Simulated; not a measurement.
# Nb3Mn3Si2, PBE: a self-consistent calculation at fixed positions

Program: an electronic-structure code (development build), plane waves with its own PAW datasets. The cell is a crystal's, with a point defect. It was generated, and needn't be a real material.

## Input

Lengths are in Å, energies in eV and positions fractional. Keys for the starting density, mixing and convergence are left out.

```yaml
crystal:
  lattice:
    - [6.288997, -0.039637, -0.029497]
    - [-3.178825, 5.489066, 0.008156]
    - [-0.016335, -0.004216, 3.484087]
  atoms:
    - { symbol: Nb, position: [0.601798, 0.006097, 0.46061] }
    - { symbol: Nb, position: [0.413507, 0.401927, 0.505946] }
    - { symbol: Nb, position: [0.998124, 0.60371, 0.483322] }
    - { symbol: Mn, position: [0.250341, 3.8e-05, 0.983168] }
    - { symbol: Mn, position: [0.775258, 0.75336, 0.983848] }
    - { symbol: Mn, position: [0.978661, 0.205254, 0.015542] }
    - { symbol: Si, position: [0.335878, 0.677611, 0.035355] }
    - { symbol: Si, position: [0.007648, 0.017865, 0.485593] }
kpoints:
  mp_grid: { grid: [4, 4, 5], shift: [0.0, 0.0, 0.0] }
magnetization:
  spin_polarized: false
scf:
  occupations: { method: fermi_dirac }
  lower_state_search: "off"
hamiltonian:
  pseudopotentials: { kind: paw }
  xc: pbe
basis:
  ecutwfc: 420
```

## Result

- Free energy: -26624.8253 eV per cell, -3328.1032 eV per atom (its zero depends on the PAW datasets)
- Energy extrapolated to zero smearing: -26624.6536 eV per cell
- Valence electrons: 92
- k-points at the start of the run: 42
- Spin: not polarised

Electrons near each atom are the smooth valence density's integral over a sphere (radii in Å: Nb 1.40, Mn 1.40, Si 1.40). The spheres may overlap, only waves up to 11 Å⁻¹ are summed, and the values aren't ionic charges.

| Atom | Electrons |
|---|---|
| Nb 1 | 11.46 |
| Nb 2 | 11.32 |
| Nb 3 | 11.37 |
| Mn 4 | 15.02 |
| Mn 5 | 15.00 |
| Mn 6 | 15.16 |
| Si 7 | 4.00 |
| Si 8 | 4.69 |

Long-wave Fourier components of the smooth valence density, as its integral over the cell times exp(-iG·r), in electrons:

| h k l | d, Å | Re | Im |
|---|---|---|---|
| 1 -1 0 | 5.482 | 9.93 | -0.75 |
| 0 1 0 | 5.469 | 12.4 | 2.59 |
| 1 0 0 | 5.422 | 9.71 | 0.08 |
| 0 0 1 | 3.484 | 10.6 | -1.80 |
| 1 -2 0 | 3.171 | -18.3 | -1.15 |
| 2 -1 0 | 3.144 | -14.4 | 6.69 |
| 1 1 0 | 3.137 | -12.0 | -3.71 |
| 1 -1 -1 | 2.950 | 10.9 | -2.99 |
| 1 0 -1 | 2.944 | 13.3 | 0.44 |
| 0 1 -1 | 2.942 | 17.3 | 1.89 |
| 0 1 1 | 2.935 | 14.7 | 0.97 |
| 1 -1 1 | 2.931 | 16.9 | 3.13 |
| 1 0 1 | 2.919 | 15.4 | -0.38 |
| 2 -2 0 | 2.741 | 0.34 | -0.99 |

This state isn't known to be the ground state.
